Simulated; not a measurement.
# Tl2Pd, PBE: a self-consistent calculation at fixed positions

Program: an electronic-structure code (development build), plane waves with its own PAW datasets. The cell is a known structure type with other elements put in, at an estimated volume. It was generated, and needn't be a real material.

## Input

Lengths are in Å, energies in eV and positions fractional. Keys for the starting density, mixing and convergence are left out.

```yaml
crystal:
  lattice:
    - [4.11373915, 0.0, 0.0]
    - [-2.05686908, 3.56260395, 0.0]
    - [0.0, 0.0, 5.52169984]
  atoms:
    - { symbol: Tl, position: [0.3333, 0.6667, 0.25] }
    - { symbol: Tl, position: [0.6667, 0.3333, 0.75] }
    - { symbol: Pd, position: [0.0, 0.0, 0.0], spin: 1, spin_axis: [1.0, 0.0, 0.0] }
kpoints:
  mp_grid: { grid: [5, 5, 3], shift: [0.0, 0.0, 0.5] }
magnetization:
  noncollinear: true
  spin_orbit: false
  spin_spiral: { q: [-0.028, 0.303, 0.388] }
scf:
  occupations: { method: fermi_dirac, width: 0.1121 }
hamiltonian:
  pseudopotentials: { kind: paw }
  xc: pbe
basis:
  ecutwfc: 420
```

## Result

- Free energy: -29860.9986 eV per cell, -9953.6662 eV per atom (its zero depends on the PAW datasets)
- Energy extrapolated to zero smearing: -29860.9676 eV per cell
- Valence electrons: 44
- k-points at the start of the run: 38
- Spin: spinor wavefunctions, with every site's spin moment under 0.01 μB

Electrons near each atom are the smooth valence density's integral over a sphere (radii in Å: Tl 1.40, Pd 1.40). The spheres may overlap, only waves up to 11 Å⁻¹ are summed, and the values aren't ionic charges.

| Atom | Electrons |
|---|---|
| Tl 1 | 11.29 |
| Tl 2 | 11.29 |
| Pd 3 | 17.36 |

Long-wave Fourier components of the smooth valence density, as its integral over the cell times exp(-iG·r), in electrons:

| h k l | d, Å | Re | Im |
|---|---|---|---|
| 0 0 1 | 5.522 | 15.7 | 0.00 |
| 0 1 0 | 3.563 | 5.08 | 0.00 |
| 1 0 0 | 3.563 | 5.08 | 0.00 |
| 1 -1 0 | 3.563 | 5.07 | 0.00 |
| 0 1 1 | 2.994 | 23.5 | 0.00 |
| 0 1 -1 | 2.994 | -0.26 | 0.00 |
| 1 0 1 | 2.994 | -0.25 | 0.00 |
| 1 0 -1 | 2.994 | 23.5 | 0.00 |
| 1 -1 1 | 2.994 | 23.5 | 0.00 |
| 1 -1 -1 | 2.994 | -0.24 | 0.00 |
| 0 0 2 | 2.761 | -1.70 | 0.00 |
| 0 1 2 | 2.182 | 12.9 | 0.00 |
| 0 1 -2 | 2.182 | 12.9 | 0.00 |
| 1 0 2 | 2.182 | 12.9 | 0.00 |

This state isn't known to be the ground state.
